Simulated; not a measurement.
# Hg4Au2P4, r2SCAN: a self-consistent calculation at fixed positions

Program: an electronic-structure code (development build), plane waves with its own PAW datasets. The cell is a known structure type with other elements put in, then strained and with its atoms displaced. It was generated, and needn't be a real material.

## Input

Lengths are in Å, energies in eV and positions fractional. Keys for the starting density, mixing and convergence are left out.

```yaml
crystal:
  lattice:
    - [6.026195, 0.083187, 0.019928]
    - [2.924814, -6.380622, -0.192754]
    - [-0.017492, -0.167664, -5.410786]
  atoms:
    - { symbol: Hg, position: [0.790481, 0.401063, 0.772468] }
    - { symbol: Hg, position: [0.201178, 0.572403, 0.258631] }
    - { symbol: Hg, position: [0.411346, 0.167721, 0.749334] }
    - { symbol: Hg, position: [0.582666, 0.856191, 0.241306] }
    - { symbol: Au, position: [0.971329, 0.010646, 0.995125] }
    - { symbol: Au, position: [0.991399, 0.977767, 0.509344] }
    - { symbol: P, position: [0.281784, 0.782427, 0.751297] }
    - { symbol: P, position: [0.698065, 0.218024, 0.276213] }
    - { symbol: P, position: [0.06657, 0.195087, 0.259759] }
    - { symbol: P, position: [0.933465, 0.795665, 0.730003] }
kpoints:
  mp_grid: { grid: [3, 3, 4], shift: [0.0, 0.0, 0.5] }
magnetization:
  spin_polarized: false
scf:
  occupations: { method: cold, width: 0.2263 }
  lower_state_search: "off"
hamiltonian:
  pseudopotentials: { kind: paw }
  xc: r2scan
basis:
  ecutwfc: 500
```

## Result

- Free energy: -84663.9837 eV per cell, -8466.3984 eV per atom (its zero depends on the PAW datasets)
- Energy extrapolated to zero smearing: -84663.9729 eV per cell
- Valence electrons: 138
- k-points at the start of the run: 18
- Spin: not polarised

Electrons near each atom are the smooth valence density's integral over a sphere (radii in Å: Hg 1.40, Au 1.40, P 1.39). The spheres may overlap, only waves up to 11 Å⁻¹ are summed, and the values aren't ionic charges.

| Atom | Electrons |
|---|---|
| Hg 1 | 18.57 |
| Hg 2 | 18.54 |
| Hg 3 | 18.55 |
| Hg 4 | 18.56 |
| Au 5 | 18.62 |
| Au 6 | 19.35 |
| P 7 | 5.25 |
| P 8 | 5.04 |
| P 9 | 5.28 |
| P 10 | 6.68 |

Long-wave Fourier components of the smooth valence density, as its integral over the cell times exp(-iG·r), in electrons:

| h k l | d, Å | Re | Im |
|---|---|---|---|
| 0 1 0 | 6.411 | 26.9 | -2.72 |
| 1 0 0 | 5.511 | 16.9 | 3.34 |
| 0 0 1 | 5.403 | 1.15 | 1.36 |
| 1 1 0 | 5.396 | 15.3 | 7.97 |
| 0 1 1 | 4.264 | 29.5 | -2.96 |
| 0 1 -1 | 4.010 | -30.2 | -4.18 |
| 1 0 -1 | 3.920 | 9.50 | 3.43 |
| 1 1 1 | 3.860 | 12.4 | 0.49 |
| 1 0 1 | 3.798 | -11.1 | 5.46 |
| 1 1 -1 | 3.777 | -12.6 | -9.49 |
| 1 -1 0 | 3.532 | 2.39 | 2.73 |
| 1 2 0 | 3.442 | 0.02 | 1.52 |
| 0 2 0 | 3.205 | 19.6 | 5.16 |
| 1 -1 -1 | 3.033 | -46.0 | 0.73 |

This state isn't known to be the ground state.
